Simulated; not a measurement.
# Cs2YCl6Ag, PBE: a self-consistent calculation at fixed positions

Program: an electronic-structure code (development build), plane waves with its own PAW datasets. The cell is a known structure type with other elements put in, then strained and with its atoms displaced. It was generated, and needn't be a real material.

## Input

Lengths are in Å, energies in eV and positions fractional. Keys for the starting density, mixing and convergence are left out.

```yaml
crystal:
  lattice:
    - [0.205629, 5.052234, 5.222135]
    - [5.329129, 0.094015, 5.333749]
    - [5.500345, 5.335063, -0.0772]
  atoms:
    - { symbol: Cs, position: [0.24535, 0.246106, 0.250746] }
    - { symbol: Cs, position: [0.740839, 0.735865, 0.752636] }
    - { symbol: "Y", position: [0.990163, 0.016475, 0.005238] }
    - { symbol: Cl, position: [0.748176, 0.231709, 0.260133] }
    - { symbol: Cl, position: [0.213208, 0.767511, 0.255793] }
    - { symbol: Cl, position: [0.244787, 0.748026, 0.751708] }
    - { symbol: Cl, position: [0.756407, 0.212058, 0.769809] }
    - { symbol: Cl, position: [0.282082, 0.234713, 0.742185] }
    - { symbol: Cl, position: [0.754362, 0.738255, 0.272753] }
    - { symbol: Ag, position: [0.496835, 0.495451, 0.532305] }
kpoints:
  mp_grid: { grid: [3, 3, 3], shift: [0.5, 0.5, 0.5] }
magnetization:
  spin_polarized: false
scf:
  occupations: { method: fermi_dirac }
  lower_state_search: "off"
hamiltonian:
  pseudopotentials: { kind: paw }
  xc: pbe
basis:
  ecutwfc: 420
```

## Result

- Free energy: -29275.6152 eV per cell, -2927.5615 eV per atom (its zero depends on the PAW datasets)
- Energy extrapolated to zero smearing: -29275.6152 eV per cell
- Valence electrons: 90
- k-points at the start of the run: 14
- Spin: not polarised

Electrons near each atom are the smooth valence density's integral over a sphere (radii in Å: Cs 1.40, Y 1.40, Cl 1.28, Ag 1.40). The spheres may overlap, only waves up to 11 Å⁻¹ are summed, and the values aren't ionic charges.

| Atom | Electrons |
|---|---|
| Cs 1 | 6.68 |
| Cs 2 | 6.69 |
| Y 3 | 8.97 |
| Cl 4 | 6.27 |
| Cl 5 | 6.29 |
| Cl 6 | 6.26 |
| Cl 7 | 6.32 |
| Cl 8 | 6.26 |
| Cl 9 | 6.24 |
| Ag 10 | 17.98 |

Long-wave Fourier components of the smooth valence density, as its integral over the cell times exp(-iG·r), in electrons:

| h k l | d, Å | Re | Im |
|---|---|---|---|
| 0 0 1 | 6.276 | -8.81 | 3.13 |
| 1 1 1 | 6.152 | -7.08 | 2.03 |
| 0 1 0 | 6.004 | -5.91 | -1.12 |
| 1 0 0 | 5.834 | -7.77 | 0.43 |
| 1 1 0 | 5.314 | 23.7 | 2.38 |
| 0 1 1 | 5.301 | 23.4 | -4.58 |
| 1 0 1 | 5.134 | 23.5 | -5.27 |
| 1 1 2 | 3.829 | 19.5 | -6.37 |
| 1 2 1 | 3.769 | 20.0 | -1.56 |
| 0 1 -1 | 3.761 | 20.3 | 1.87 |
| 1 0 -1 | 3.737 | 19.9 | 5.94 |
| 2 1 1 | 3.627 | 20.0 | -0.11 |
| 1 -1 0 | 3.562 | 19.7 | -0.81 |
| 0 1 2 | 3.258 | -8.93 | 4.04 |

This state isn't known to be the ground state.
